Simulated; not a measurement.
# CdCrF6, r2SCAN +U: a self-consistent calculation at fixed positions

Program: an electronic-structure code (development build), plane waves with its own PAW datasets. The cell is strained, with displaced atoms. It was generated, and needn't be a real material.

## Input

Lengths are in Å, energies in eV and positions fractional. Keys for the starting density, mixing and convergence are left out.

```yaml
crystal:
  lattice:
    - [2.400955, 4.363228, 0.199893]
    - [-2.561381, 4.45585, 0.118754]
    - [0.127538, -2.771768, 4.627506]
  atoms:
    - { symbol: Cd, position: [0.502715, 0.500173, 0.523307] }
    - { symbol: Cr, position: [0.992896, 0.990547, 0.978722], spin: 3.0 }
    - { symbol: F, position: [0.219403, 0.607075, 0.78707] }
    - { symbol: F, position: [0.926549, 0.228705, 0.790042] }
    - { symbol: F, position: [0.607974, 0.929511, 0.784186] }
    - { symbol: F, position: [0.793373, 0.330409, 0.20941] }
    - { symbol: F, position: [0.069694, 0.781383, 0.255907] }
    - { symbol: F, position: [0.366266, 0.080946, 0.22628] }
kpoints:
  mp_grid: { grid: [4, 4, 4], shift: [0.0, 0.5, 0.0] }
magnetization:
  spin_polarized: true
scf:
  occupations: { method: fermi_dirac }
  lower_state_search: "off"
hamiltonian:
  pseudopotentials: { kind: paw }
  xc: r2scan
  hubbard:
    projectors: all-electron-ortho-atomic
    sites: [{ species: Cr, l: d, u_eff: 1.32 }]
basis:
  ecutwfc: 500
```

## Result

- Free energy: -16511.3896 eV per cell, -2063.9237 eV per atom (its zero depends on the PAW datasets)
- Energy extrapolated to zero smearing: -16511.3887 eV per cell
- Valence electrons: 76
- k-points at the start of the run: 32
- Spin: collinear
- Total spin moment of the cell: about 2.0 μB

Electrons near each atom are the smooth valence density's integral over a sphere (radii in Å: Cd 1.40, Cr 1.40, F 0.96). The spheres may overlap, only waves up to 11 Å⁻¹ are summed, and the values aren't ionic charges. The spin moments are the program's own, from other spheres that don't overlap.

| Atom | Electrons | Spin moment, μB |
|---|---|---|
| Cd 1 | 18.60 | 0.00 |
| Cr 2 | 15.32 | 1.55 |
| F 3 | 6.79 | 0.00 |
| F 4 | 6.78 | -0.01 |
| F 5 | 6.73 | 0.03 |
| F 6 | 6.80 | 0.00 |
| F 7 | 6.71 | -0.02 |
| F 8 | 6.72 | 0.02 |

Eigenvalues of the Hubbard occupation matrices (spin up; spin down):

- Cr 2 3d: 0.28 0.31 0.36 0.96 0.96; 0.13 0.15 0.19 0.27 0.30

Long-wave Fourier components of the smooth valence density, as its integral over the cell times exp(-iG·r), in electrons:

| h k l | d, Å | Re | Im |
|---|---|---|---|
| 0 0 1 | 4.723 | 1.57 | 3.52 |
| 0 1 0 | 4.202 | 0.23 | -1.29 |
| 1 0 0 | 4.144 | -0.13 | -0.03 |
| 1 1 -1 | 4.117 | -1.66 | -1.70 |
| 1 1 0 | 3.864 | 27.9 | 1.26 |
| 0 1 -1 | 3.723 | 27.8 | 1.43 |
| 1 0 -1 | 3.545 | 26.6 | 3.32 |
| 1 0 1 | 2.811 | 19.7 | -0.83 |
| 0 1 1 | 2.765 | 19.1 | -3.81 |
| 1 1 -2 | 2.666 | 21.6 | 0.89 |
| 1 2 -1 | 2.568 | 5.96 | -0.14 |
| 2 1 -1 | 2.482 | 7.03 | -0.45 |
| 1 -1 0 | 2.479 | 5.35 | 1.26 |
| 1 1 1 | 2.465 | -5.94 | 1.34 |

This state isn't known to be the ground state.
